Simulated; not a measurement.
# NdCuGa3, r2SCAN +U: a self-consistent calculation at fixed positions

Program: an electronic-structure code (development build), plane waves with its own PAW datasets. The cell is strained, with displaced atoms. It was generated, and needn't be a real material.

## Input

Lengths are in Å, energies in eV and positions fractional. Keys for the starting density, mixing and convergence are left out.

```yaml
crystal:
  lattice:
    - [0.148587, 4.306583, -0.062054]
    - [4.184944, 0.148587, 0.07203]
    - [2.077498, 2.304489, -5.15835]
  atoms:
    - { symbol: Nd, position: [0.116838, 0.143198, 0.746462] }
    - { symbol: Cu, position: [0.522581, 0.514917, 0.970894] }
    - { symbol: Ga, position: [0.894936, 0.377969, 0.231427] }
    - { symbol: Ga, position: [0.381858, 0.878932, 0.235675] }
    - { symbol: Ga, position: [0.752551, 0.754542, 0.504037] }
kpoints:
  mp_grid: { grid: [5, 5, 4], shift: [0.0, 0.0, 0.0] }
magnetization:
  spin_polarized: false
scf:
  occupations: { method: fermi_dirac, width: 0.0601 }
hamiltonian:
  pseudopotentials: { kind: paw }
  xc: r2scan
  hubbard:
    projectors: all-electron-ortho-atomic
    sites:
      - { species: Cu, l: d, u_eff: 3.26 }
      - { species: Nd, l: f, u_eff: 6.46 }
basis:
  ecutwfc: 500
```

## Result

- Free energy: -25344.5262 eV per cell, -5068.9052 eV per atom (its zero depends on the PAW datasets)
- Energy extrapolated to zero smearing: -25344.5084 eV per cell
- Valence electrons: 72
- k-points at the start of the run: 51
- Spin: not polarised

Electrons near each atom are the smooth valence density's integral over a sphere (radii in Å: Nd 1.40, Cu 1.40, Ga 1.40). The spheres may overlap, only waves up to 11 Å⁻¹ are summed, and the values aren't ionic charges.

| Atom | Electrons |
|---|---|
| Nd 1 | 11.58 |
| Cu 2 | 18.78 |
| Ga 3 | 12.20 |
| Ga 4 | 12.18 |
| Ga 5 | 12.33 |

Eigenvalues of the Hubbard occupation matrices (for one spin):

- Nd 1 4f: 0.00 0.00 0.00 0.00 0.00 0.82 0.98
- Cu 2 3d: 0.97 0.97 0.98 0.98 0.98

Long-wave Fourier components of the smooth valence density, as its integral over the cell times exp(-iG·r), in electrons:

| h k l | d, Å | Re | Im |
|---|---|---|---|
| 0 0 1 | 5.159 | 7.79 | -8.51 |
| 1 0 1 | 4.011 | -11.3 | -4.82 |
| 1 0 0 | 3.924 | -8.86 | 6.19 |
| 0 1 0 | 3.920 | -10.4 | 5.00 |
| 0 1 1 | 3.823 | -10.2 | -6.50 |
| 1 1 1 | 3.106 | 12.4 | -1.67 |
| 1 -1 0 | 2.894 | 11.6 | 1.57 |
| 1 0 2 | 2.727 | -17.7 | 9.37 |
| 0 1 -1 | 2.703 | -18.1 | -8.41 |
| 1 1 0 | 2.666 | 2.73 | -25.3 |
| 1 1 2 | 2.656 | 3.57 | 25.1 |
| 1 0 -1 | 2.645 | -16.0 | -7.61 |
| 0 1 2 | 2.609 | -16.5 | 9.12 |
| 0 0 2 | 2.580 | -0.59 | 0.78 |

This state isn't known to be the ground state.
